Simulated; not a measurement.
# CuNaK2, PBE with spin-orbit coupling: a self-consistent calculation at fixed positions

Program: an electronic-structure code (development build), plane waves with its own PAW datasets. The cell is a known structure type with other elements put in, at an estimated volume. It was generated, and needn't be a real material.

## Input

Lengths are in Å, energies in eV and positions fractional. Keys for the starting density, mixing and convergence are left out.

```yaml
crystal:
  lattice:
    - [1.94549946, 3.36970296, 0.0]
    - [-1.94549946, 3.36970296, 0.0]
    - [0.0, -2.24646431, 7.08695786]
  atoms:
    - { symbol: Cu, position: [0.5, 0.5, 0.5], spin: 1, spin_axis: [0.0, -0.30217, 0.95325] }
    - { symbol: Na, position: [0.0, 0.0, 0.0] }
    - { symbol: K, position: [0.235, 0.235, 0.705] }
    - { symbol: K, position: [0.765, 0.765, 0.295] }
kpoints:
  mp_grid: { grid: [5, 5, 3], shift: [0.0, 0.0, 0.0] }
magnetization:
  noncollinear: true
  spin_orbit: true
scf:
  occupations: { method: cold, width: 0.0977 }
hamiltonian:
  pseudopotentials: { kind: paw_fr }
  xc: pbe
basis:
  ecutwfc: 420
```

## Result

- Free energy: -11183.4449 eV per cell, -2795.8612 eV per atom (its zero depends on the PAW datasets)
- Energy extrapolated to zero smearing: -11183.4440 eV per cell
- Valence electrons: 46
- k-points at the start of the run: 24
- Spin: spinor wavefunctions, with every site's spin moment under 0.01 μB

Electrons near each atom are the smooth valence density's integral over a sphere (radii in Å: Cu 1.40, Na 1.40, K 1.40). The spheres may overlap, only waves up to 11 Å⁻¹ are summed, and the values aren't ionic charges.

| Atom | Electrons |
|---|---|
| Cu 1 | 18.50 |
| Na 2 | 8.34 |
| K 3 | 8.09 |
| K 4 | 8.09 |

Long-wave Fourier components of the smooth valence density, as its integral over the cell times exp(-iG·r), in electrons:

| h k l | d, Å | Re | Im |
|---|---|---|---|
| 0 0 1 | 7.087 | -14.1 | 0.00 |
| 0 0 2 | 3.543 | 13.1 | 0.00 |
| 0 1 0 | 3.328 | -7.47 | 0.00 |
| 1 0 0 | 3.328 | -7.47 | 0.00 |
| 1 1 -1 | 3.328 | -7.46 | 0.00 |
| 1 1 0 | 3.212 | 11.4 | 0.00 |
| 0 1 -1 | 3.212 | 11.4 | 0.00 |
| 1 0 -1 | 3.212 | 11.4 | 0.00 |
| 0 1 1 | 2.846 | 29.6 | 0.00 |
| 1 0 1 | 2.846 | 29.6 | 0.00 |
| 1 1 -2 | 2.846 | 29.6 | 0.00 |
| 1 1 1 | 2.641 | -3.41 | 0.00 |
| 0 1 -2 | 2.641 | -3.41 | 0.00 |
| 1 0 -2 | 2.641 | -3.41 | 0.00 |

This state isn't known to be the ground state.
